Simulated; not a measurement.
# BSi2Ni6, PBE +U: a self-consistent calculation at fixed positions

Program: an electronic-structure code (development build), plane waves with its own PAW datasets. The cell matches entry 1511270 of the Crystallography Open Database, at 1.008 times its volume per atom.

## Input

Lengths are in Å, energies in eV and positions fractional. Keys for the starting density, mixing and convergence are left out.

```yaml
crystal:
  lattice:
    - [6.120718, 0.0, 0.0]
    - [-3.060359, 5.300702, 0.0]
    - [0.0, 0.0, 2.902453]
  atoms:
    - { symbol: B, position: [0.0, 0.0, 0.5] }
    - { symbol: Si, position: [0.3333, 0.6667, 0.0] }
    - { symbol: Si, position: [0.6667, 0.3333, 0.0] }
    - { symbol: Ni, position: [0.608, 0.0, 0.5] }
    - { symbol: Ni, position: [0.392, 0.392, 0.5] }
    - { symbol: Ni, position: [0.0, 0.608, 0.5] }
    - { symbol: Ni, position: [0.247, 0.0, 0.0] }
    - { symbol: Ni, position: [0.753, 0.753, 0.0] }
    - { symbol: Ni, position: [0.0, 0.247, 0.0] }
kpoints:
  mp_grid: { grid: [4, 4, 6], shift: [0.0, 0.0, 0.5] }
magnetization:
  spin_polarized: false
scf:
  occupations: { method: cold, width: 0.0421 }
  lower_state_search: "off"
hamiltonian:
  pseudopotentials: { kind: paw }
  xc: pbe
  hubbard:
    projectors: all-electron-ortho-atomic
    sites: [{ species: Ni, l: d, u_eff: 6.84 }]
basis:
  ecutwfc: 420
```

## Result

- Free energy: -36451.3725 eV per cell, -4050.1525 eV per atom (its zero depends on the PAW datasets)
- Energy extrapolated to zero smearing: -36451.3714 eV per cell
- Valence electrons: 119
- k-points at the start of the run: 21
- Spin: not polarised

Electrons near each atom are the smooth valence density's integral over a sphere (radii in Å: B 1.15, Si 1.40, Ni 1.38). The spheres may overlap, only waves up to 11 Å⁻¹ are summed, and the values aren't ionic charges.

| Atom | Electrons |
|---|---|
| B 1 | 2.86 |
| Si 2 | 3.82 |
| Si 3 | 3.82 |
| Ni 4 | 18.12 |
| Ni 5 | 18.12 |
| Ni 6 | 18.12 |
| Ni 7 | 18.25 |
| Ni 8 | 18.25 |
| Ni 9 | 18.25 |

Eigenvalues of the Hubbard occupation matrices (for one spin):

- Ni 4 3d: 0.85 0.90 0.92 0.92 0.95
- Ni 5 3d: 0.85 0.90 0.92 0.92 0.95
- Ni 6 3d: 0.85 0.90 0.92 0.92 0.95
- Ni 7 3d: 0.87 0.89 0.91 0.92 0.93
- Ni 8 3d: 0.87 0.89 0.91 0.92 0.93
- Ni 9 3d: 0.87 0.89 0.91 0.92 0.93

Long-wave Fourier components of the smooth valence density, as its integral over the cell times exp(-iG·r), in electrons:

| h k l | d, Å | Re | Im |
|---|---|---|---|
| 1 0 0 | 5.301 | 7.53 | 0.00 |
| 0 1 0 | 5.301 | 7.53 | 0.00 |
| 1 -1 0 | 5.301 | 7.53 | 0.00 |
| 1 1 0 | 3.060 | -28.4 | 3.74 |
| 2 -1 0 | 3.060 | -28.4 | -3.74 |
| 1 -2 0 | 3.060 | -28.4 | 3.74 |
| 0 0 1 | 2.902 | 0.64 | 0.00 |
| 2 0 0 | 2.650 | 5.87 | 0.00 |
| 0 2 0 | 2.650 | 5.87 | 0.00 |
| 2 -2 0 | 2.650 | 5.87 | 0.00 |
| 0 1 1 | 2.546 | 18.5 | 0.00 |
| 0 1 -1 | 2.546 | 18.5 | 0.00 |
| 1 0 1 | 2.546 | 18.5 | 0.00 |
| 1 0 -1 | 2.546 | 18.5 | 0.00 |

This state isn't known to be the ground state.
